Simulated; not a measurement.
# Bi2Se2, r2SCAN with spin-orbit coupling: a self-consistent calculation at fixed positions

Program: an electronic-structure code (development build), plane waves with its own PAW datasets. The cell matches entry 4342500 of the Crystallography Open Database, at 1.009 times its volume per atom.

## Input

Lengths are in Å, energies in eV and positions fractional. Keys for the starting density, mixing and convergence are left out.

```yaml
crystal:
  lattice:
    - [3.111953, 2.950939, 0.0]
    - [3.111953, -2.950939, 0.0]
    - [1.071031, 0.0, -17.254228]
  atoms:
    - { symbol: Bi, position: [0.7213, 0.7213, 0.59435] }
    - { symbol: Bi, position: [0.2787, 0.2787, 0.40565] }
    - { symbol: Se, position: [0.2379, 0.2379, 0.5655] }
    - { symbol: Se, position: [0.7621, 0.7621, 0.4345] }
kpoints:
  mp_grid: { grid: [4, 4, 1], shift: [0.0, 0.0, 0.0] }
magnetization:
  noncollinear: true
  spin_orbit: true
scf:
  occupations: { method: fermi_dirac }
hamiltonian:
  pseudopotentials: { kind: paw_fr }
  xc: r2scan
basis:
  ecutwfc: 500
```

## Result

- Free energy: -35704.6354 eV per cell, -8926.1588 eV per atom (its zero depends on the PAW datasets)
- Energy extrapolated to zero smearing: -35704.6014 eV per cell
- Valence electrons: 62
- k-points at the start of the run: 7
- Spin: spinor wavefunctions, with every site's spin moment under 0.01 μB

Electrons near each atom are the smooth valence density's integral over a sphere (radii in Å: Bi 1.40, Se 1.40). The spheres may overlap, only waves up to 11 Å⁻¹ are summed, and the values aren't ionic charges.

| Atom | Electrons |
|---|---|
| Bi 1 | 12.74 |
| Bi 2 | 12.74 |
| Se 3 | 14.97 |
| Se 4 | 14.97 |

Long-wave Fourier components of the smooth valence density, as the integral over the cell of the density times exp(-iG·r), in electrons:

| h k l | d, Å | Re | Im |
|---|---|---|---|
| 0 0 1 | 17.254 | -53.2 | 0.00 |
| 0 0 2 | 8.627 | 30.9 | 0.00 |
| 0 0 3 | 5.751 | -4.34 | 0.00 |
| 0 0 4 | 4.314 | -17.3 | 0.00 |
| 0 1 0 | 4.279 | -1.79 | 0.00 |
| 1 0 0 | 4.279 | -1.79 | 0.00 |
| 0 1 1 | 4.195 | 0.20 | 0.00 |
| 1 0 1 | 4.195 | 0.20 | 0.00 |
| 0 1 -1 | 4.112 | 2.30 | 0.00 |
| 1 0 -1 | 4.112 | 2.30 | 0.00 |
| 0 1 2 | 3.900 | -0.33 | 0.00 |
| 1 0 2 | 3.900 | -0.33 | 0.00 |
| 0 1 -2 | 3.770 | 0.41 | 0.00 |
| 1 0 -2 | 3.770 | 0.41 | 0.00 |

This state isn't known to be the ground state.
